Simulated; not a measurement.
# AuIn, PBE: a self-consistent calculation at fixed positions

Program: an electronic-structure code (development build), plane waves with its own PAW datasets. The cell is a crystal's, with a point defect. It was generated, and needn't be a real material.

## Input

Lengths are in Å, energies in eV and positions fractional. Keys for the starting density, mixing and convergence are left out.

```yaml
crystal:
  lattice:
    - [0.007184, 3.183833, 3.198489]
    - [3.174561, -0.003156, 3.208829]
    - [3.190276, 3.209889, -0.018872]
  atoms:
    - { symbol: Au, position: [0.072173, 0.941973, 0.944317] }
    - { symbol: In, position: [0.230232, 0.276481, 0.372848] }
kpoints:
  mp_grid: { grid: [5, 5, 5], shift: [0.5, 0.5, 0.5] }
magnetization:
  spin_polarized: false
scf:
  occupations: { method: fermi_dirac }
  lower_state_search: "off"
hamiltonian:
  pseudopotentials: { kind: paw }
  xc: pbe
basis:
  ecutwfc: 420
```

## Result

- Free energy: -18745.3916 eV per cell, -9372.6958 eV per atom (its zero depends on the PAW datasets)
- Energy extrapolated to zero smearing: -18745.3741 eV per cell
- Valence electrons: 32
- k-points at the start of the run: 63
- Spin: not polarised

Electrons near each atom are the smooth valence density's integral over a sphere (radii in Å: Au 1.40, In 1.40). The spheres may overlap, only waves up to 11 Å⁻¹ are summed, and the values aren't ionic charges.

| Atom | Electrons |
|---|---|
| Au 1 | 18.06 |
| In 2 | 11.75 |

Long-wave Fourier components of the smooth valence density, as its integral over the cell times exp(-iG·r), in electrons:

| h k l | d, Å | Re | Im |
|---|---|---|---|
| 0 0 1 | 3.715 | 6.77 | -1.51 |
| 0 1 0 | 3.690 | 11.3 | -3.76 |
| 1 1 1 | 3.686 | 19.6 | 9.56 |
| 1 0 0 | 3.674 | 13.4 | -14.7 |
| 1 1 0 | 3.213 | 4.41 | -0.81 |
| 1 0 1 | 3.198 | 5.97 | 3.53 |
| 0 1 1 | 3.179 | 4.59 | 14.5 |
| 0 1 -1 | 2.277 | 13.1 | 3.25 |
| 1 1 2 | 2.263 | 6.87 | -0.72 |
| 1 0 -1 | 2.263 | 9.38 | -1.77 |
| 1 2 1 | 2.257 | 10.0 | 0.28 |
| 2 1 1 | 2.256 | 12.7 | -5.25 |
| 1 -1 0 | 2.247 | 11.1 | -4.55 |
| 1 1 -1 | 1.942 | 9.07 | -6.23 |

This state isn't known to be the ground state.
